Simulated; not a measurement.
# H2Al2Sr, Hartree-Fock: a self-consistent calculation at fixed positions

Program: an electronic-structure code (development build), plane waves with its own PAW datasets. The cell matches entry 1521079 of the Crystallography Open Database, at 1.035 times its volume per atom.

## Input

Lengths are in Å, energies in eV and positions fractional. Keys for the starting density, mixing and convergence are left out.

```yaml
crystal:
  lattice:
    - [2.288974, 3.964615, 0.0]
    - [-2.288974, 3.964615, 0.0]
    - [0.0, 0.0, 4.77633]
  atoms:
    - { symbol: H, position: [0.3333, 0.3334, 0.0976] }
    - { symbol: H, position: [0.6667, 0.6666, 0.9024] }
    - { symbol: Al, position: [0.3333, 0.3334, 0.4589] }
    - { symbol: Al, position: [0.6667, 0.6666, 0.5411] }
    - { symbol: Sr, position: [0.0, 0.0, 0.0] }
kpoints:
  mp_grid: { grid: [3, 3, 2], shift: [0, 0, 0] }
magnetization:
  spin_polarized: false
scf:
  occupations: { method: fermi_dirac, width: 0.0402 }
hamiltonian:
  pseudopotentials: { kind: paw }
  xc: hf
basis:
  ecutwfc: 420
```

## Result

The hybrid ran on the mesh above. Its free energy and density were then corrected to a 5×5×4 mesh, by adding the change that a PBE run showed between the two meshes.

- Free energy: -4587.7840 eV per cell, -917.5568 eV per atom (its zero depends on the PAW datasets)
- Valence electrons: 18
- k-points at the start of the run: 8
- Spin: not polarised

Electrons near each atom are the smooth valence density's integral over a sphere (radii in Å: H 0.66, Al 1.40, Sr 1.40). The spheres may overlap, only waves up to 11 Å⁻¹ are summed, and the values aren't ionic charges.

| Atom | Electrons |
|---|---|
| H 1 | 0.71 |
| H 2 | 0.71 |
| Al 3 | 2.20 |
| Al 4 | 2.20 |
| Sr 5 | 7.91 |

Long-wave Fourier components of the smooth valence density, as its integral over the cell times exp(-iG·r), in electrons:

| h k l | d, Å | Re | Im |
|---|---|---|---|
| 0 0 1 | 4.776 | 5.03 | 0.00 |
| 0 1 0 | 3.965 | 3.87 | 0.00 |
| 1 1 0 | 3.965 | 3.87 | 0.00 |
| 1 0 0 | 3.965 | 3.87 | 0.00 |
| 0 1 1 | 3.051 | 3.49 | 0.00 |
| 0 1 -1 | 3.051 | 5.65 | 0.00 |
| 1 0 1 | 3.051 | 3.49 | 0.00 |
| 1 0 -1 | 3.051 | 5.65 | 0.00 |
| 1 1 1 | 3.051 | 5.65 | 0.00 |
| 1 1 -1 | 3.051 | 3.49 | 0.00 |
| 0 0 2 | 2.388 | 4.29 | 0.00 |
| 1 2 0 | 2.289 | 4.07 | 0.00 |
| 1 -1 0 | 2.289 | 4.07 | 0.00 |
| 2 1 0 | 2.289 | 4.07 | 0.00 |

This state isn't known to be the ground state.
